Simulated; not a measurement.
# I4Zr2, a composed functional: a self-consistent calculation at fixed positions

Program: an electronic-structure code (development build), plane waves with its own PAW datasets. The cell is a known structure type with other elements put in, then strained and with its atoms displaced. It was generated, and needn't be a real material.

## Input

Lengths are in Å, energies in eV and positions fractional. Keys for the starting density, mixing and convergence are left out.

```yaml
crystal:
  lattice:
    - [0.012099, 4.798543, 4.766051]
    - [4.818924, 0.003664, 4.774486]
    - [4.796252, 4.784307, 0.026335]
  atoms:
    - { symbol: I, position: [0.679824, 0.600125, 0.626427] }
    - { symbol: I, position: [0.14368, 0.629896, 0.643239] }
    - { symbol: I, position: [0.605439, 0.604163, 0.213109] }
    - { symbol: I, position: [0.651057, 0.107125, 0.567825] }
    - { symbol: Zr, position: [0.029568, 0.029137, 0.980024] }
    - { symbol: Zr, position: [0.221799, 0.207452, 0.254566] }
kpoints:
  mp_grid: { grid: [3, 3, 4], shift: [0.5, 0.0, 0.0] }
magnetization:
  spin_polarized: false
scf:
  occupations: { method: fermi_dirac }
  lower_state_search: "off"
hamiltonian:
  pseudopotentials: { kind: paw }
  xc: { exchange: r2scan, correlation: pbesol }
basis:
  ecutwfc: 500
```

## Result

- Free energy: -38547.7162 eV per cell, -6424.6194 eV per atom (its zero depends on the PAW datasets)
- Energy extrapolated to zero smearing: -38547.5739 eV per cell
- Valence electrons: 92
- k-points at the start of the run: 19
- Spin: not polarised

Electrons near each atom are the smooth valence density's integral over a sphere (radii in Å: I 1.40, Zr 1.40). The spheres may overlap, only waves up to 11 Å⁻¹ are summed, and the values aren't ionic charges.

| Atom | Electrons |
|---|---|
| I 1 | 15.09 |
| I 2 | 15.10 |
| I 3 | 15.08 |
| I 4 | 15.10 |
| Zr 5 | 9.59 |
| Zr 6 | 9.59 |

Long-wave Fourier components of the smooth valence density, as the integral over the cell of the density times exp(-iG·r), in electrons:

| h k l | d, Å | Re | Im |
|---|---|---|---|
| 1 1 1 | 5.539 | -14.7 | -12.5 |
| 0 1 0 | 5.533 | -10.0 | 8.05 |
| 1 0 0 | 5.520 | -6.11 | 11.4 |
| 0 0 1 | 5.498 | -19.8 | 5.48 |
| 0 1 1 | 4.801 | -0.34 | -5.03 |
| 1 0 1 | 4.790 | 6.72 | -2.32 |
| 1 1 0 | 4.757 | 3.77 | -6.38 |
| 1 -1 0 | 3.395 | 12.5 | -2.07 |
| 1 2 1 | 3.392 | 11.2 | -7.88 |
| 1 1 2 | 3.387 | 13.0 | 15.1 |
| 2 1 1 | 3.381 | 13.3 | 10.6 |
| 0 1 -1 | 3.369 | 15.2 | -1.46 |
| 1 0 -1 | 3.367 | 13.0 | -16.7 |
| 0 2 1 | 2.899 | 8.68 | 22.7 |

This state isn't known to be the ground state.
